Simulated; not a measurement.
# Ru4Ga12, revPBE +U: a self-consistent calculation at fixed positions

Program: an electronic-structure code (development build), plane waves with its own PAW datasets. The cell matches entry 1534872 of the Crystallography Open Database, at 0.995 times its volume per atom.

## Input

Lengths are in Å, energies in eV and positions fractional. Keys for the starting density, mixing and convergence are left out.

```yaml
crystal:
  lattice:
    - [6.461007, 0.0, 0.0]
    - [0.0, 6.461007, 0.0]
    - [0.0, 0.0, 6.693878]
  atoms:
    - { symbol: Ru, position: [0.34101, 0.34101, 0.0] }
    - { symbol: Ru, position: [0.15899, 0.84101, 0.5] }
    - { symbol: Ru, position: [0.65899, 0.65899, 0.0] }
    - { symbol: Ru, position: [0.84101, 0.15899, 0.5] }
    - { symbol: Ga, position: [0.0, 0.5, 0.0] }
    - { symbol: Ga, position: [0.0, 0.5, 0.5] }
    - { symbol: Ga, position: [0.5, 0.0, 0.5] }
    - { symbol: Ga, position: [0.5, 0.0, 0.0] }
    - { symbol: Ga, position: [0.15468, 0.15468, 0.26404] }
    - { symbol: Ga, position: [0.34532, 0.65468, 0.76404] }
    - { symbol: Ga, position: [0.84532, 0.84532, 0.26404] }
    - { symbol: Ga, position: [0.65468, 0.34532, 0.76404] }
    - { symbol: Ga, position: [0.65468, 0.34532, 0.23596] }
    - { symbol: Ga, position: [0.84532, 0.84532, 0.73596] }
    - { symbol: Ga, position: [0.34532, 0.65468, 0.23596] }
    - { symbol: Ga, position: [0.15468, 0.15468, 0.73596] }
kpoints:
  mp_grid: { grid: [3, 3, 3], shift: [0.0, 0.0, 0.5] }
magnetization:
  spin_polarized: false
scf:
  occupations: { method: fermi_dirac }
  lower_state_search: "off"
hamiltonian:
  pseudopotentials: { kind: paw }
  xc: revpbe
  hubbard:
    projectors: all-electron-ortho-atomic
    sites: [{ species: Ru, l: d, u_eff: 1.12 }]
basis:
  ecutwfc: 420
```

## Result

- Free energy: -68981.1012 eV per cell, -4311.3188 eV per atom (its zero depends on the PAW datasets)
- Energy extrapolated to zero smearing: -68981.0893 eV per cell
- Valence electrons: 220
- k-points at the start of the run: 6
- Spin: not polarised

Electrons near each atom are the smooth valence density's integral over a sphere (radii in Å: Ru 1.40, Ga 1.40). The spheres may overlap, only waves up to 11 Å⁻¹ are summed, and the values aren't ionic charges.

| Atom | Electrons |
|---|---|
| Ru 1 | 15.53 |
| Ru 2 | 15.53 |
| Ru 3 | 15.53 |
| Ru 4 | 15.53 |
| Ga 5 | 12.10 |
| Ga 6 | 12.10 |
| Ga 7 | 12.10 |
| Ga 8 | 12.10 |
| Ga 9 | 12.12 |
| Ga 10 | 12.12 |
| Ga 11 | 12.12 |
| Ga 12 | 12.12 |
| Ga 13 | 12.12 |
| Ga 14 | 12.12 |
| Ga 15 | 12.12 |
| Ga 16 | 12.12 |

Eigenvalues of the Hubbard occupation matrices (for one spin):

- Ru 1 4d: 0.71 0.75 0.76 0.78 0.81
- Ru 2 4d: 0.71 0.75 0.76 0.78 0.81
- Ru 3 4d: 0.71 0.75 0.76 0.78 0.81
- Ru 4 4d: 0.71 0.75 0.76 0.78 0.81

Long-wave Fourier components of the smooth valence density, as its integral over the cell times exp(-iG·r), in electrons:

| h k l | d, Å | Re | Im |
|---|---|---|---|
| 0 1 1 | 4.649 | -32.4 | 0.00 |
| 0 1 -1 | 4.649 | -32.4 | 0.00 |
| 1 0 1 | 4.649 | -32.4 | 0.00 |
| 1 0 -1 | 4.649 | -32.4 | 0.00 |
| 1 1 0 | 4.569 | -0.90 | 0.00 |
| 1 -1 0 | 4.569 | -0.90 | 0.00 |
| 1 1 1 | 3.773 | -28.2 | 0.00 |
| 1 1 -1 | 3.773 | -28.2 | 0.00 |
| 1 -1 1 | 3.773 | 28.2 | 0.00 |
| 1 -1 -1 | 3.773 | 28.2 | 0.00 |
| 0 0 2 | 3.347 | 5.27 | 0.00 |
| 0 2 0 | 3.231 | -7.25 | 0.00 |
| 2 0 0 | 3.231 | -7.25 | 0.00 |
| 1 2 0 | 2.889 | -26.0 | 0.00 |

This state isn't known to be the ground state.
